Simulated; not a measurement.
# TiF6Pr, r2SCAN: a self-consistent calculation at fixed positions

Program: an electronic-structure code (development build), plane waves with its own PAW datasets. The cell is a known structure type with other elements put in, then strained and with its atoms displaced. It was generated, and needn't be a real material.

## Input

Lengths are in Å, energies in eV and positions fractional. Keys for the starting density, mixing and convergence are left out.

```yaml
crystal:
  lattice:
    - [-0.01287, 4.299505, 4.329599]
    - [4.29285, 0.004598, 4.312132]
    - [4.309306, 4.298494, -0.011859]
  atoms:
    - { symbol: Ti, position: [0.501903, 0.497727, 0.514747] }
    - { symbol: F, position: [0.272854, 0.275126, 0.721273] }
    - { symbol: F, position: [0.74143, 0.770202, 0.256555] }
    - { symbol: F, position: [0.762263, 0.256244, 0.249745] }
    - { symbol: F, position: [0.289117, 0.718832, 0.742429] }
    - { symbol: F, position: [0.26083, 0.781377, 0.216947] }
    - { symbol: F, position: [0.727521, 0.285012, 0.752745] }
    - { symbol: Pr, position: [0.012801, 0.041491, 0.955571] }
kpoints:
  mp_grid: { grid: [4, 4, 4], shift: [0.5, 0.0, 0.5] }
magnetization:
  spin_polarized: false
scf:
  occupations: { method: fermi_dirac, width: 0.1087 }
  lower_state_search: standard
hamiltonian:
  pseudopotentials: { kind: paw }
  xc: r2scan
basis:
  ecutwfc: 500
```

## Result

- Free energy: -14322.5304 eV per cell, -1790.3163 eV per atom (its zero depends on the PAW datasets)
- Energy extrapolated to zero smearing: -14322.2295 eV per cell
- Valence electrons: 67
- k-points at the start of the run: 32
- Spin: not polarised

Electrons near each atom are the smooth valence density's integral over a sphere (radii in Å: Ti 1.40, F 0.96, Pr 1.40). The spheres may overlap, only waves up to 11 Å⁻¹ are summed, and the values aren't ionic charges.

| Atom | Electrons |
|---|---|
| Ti 1 | 10.95 |
| F 2 | 6.79 |
| F 3 | 6.71 |
| F 4 | 6.74 |
| F 5 | 6.76 |
| F 6 | 6.73 |
| F 7 | 6.79 |
| Pr 8 | 10.54 |

Long-wave Fourier components of the smooth valence density, as its integral over the cell times exp(-iG·r), in electrons:

| h k l | d, Å | Re | Im |
|---|---|---|---|
| 1 0 0 | 4.989 | -4.17 | -0.37 |
| 0 0 1 | 4.987 | -0.94 | 3.18 |
| 1 1 1 | 4.969 | -0.88 | 0.32 |
| 0 1 0 | 4.962 | -2.54 | -2.36 |
| 1 1 0 | 4.327 | 29.1 | -3.56 |
| 0 1 1 | 4.307 | 29.5 | -4.20 |
| 1 0 1 | 4.297 | 29.3 | -2.44 |
| 1 0 -1 | 3.063 | 1.71 | 1.21 |
| 2 1 1 | 3.051 | 1.68 | -1.75 |
| 0 1 -1 | 3.047 | 1.76 | 4.06 |
| 1 1 2 | 3.043 | 1.60 | -0.44 |
| 1 2 1 | 3.042 | 1.57 | -2.87 |
| 1 -1 0 | 3.041 | 2.53 | 1.84 |
| 2 1 0 | 2.612 | -2.61 | -1.95 |

This state isn't known to be the ground state.
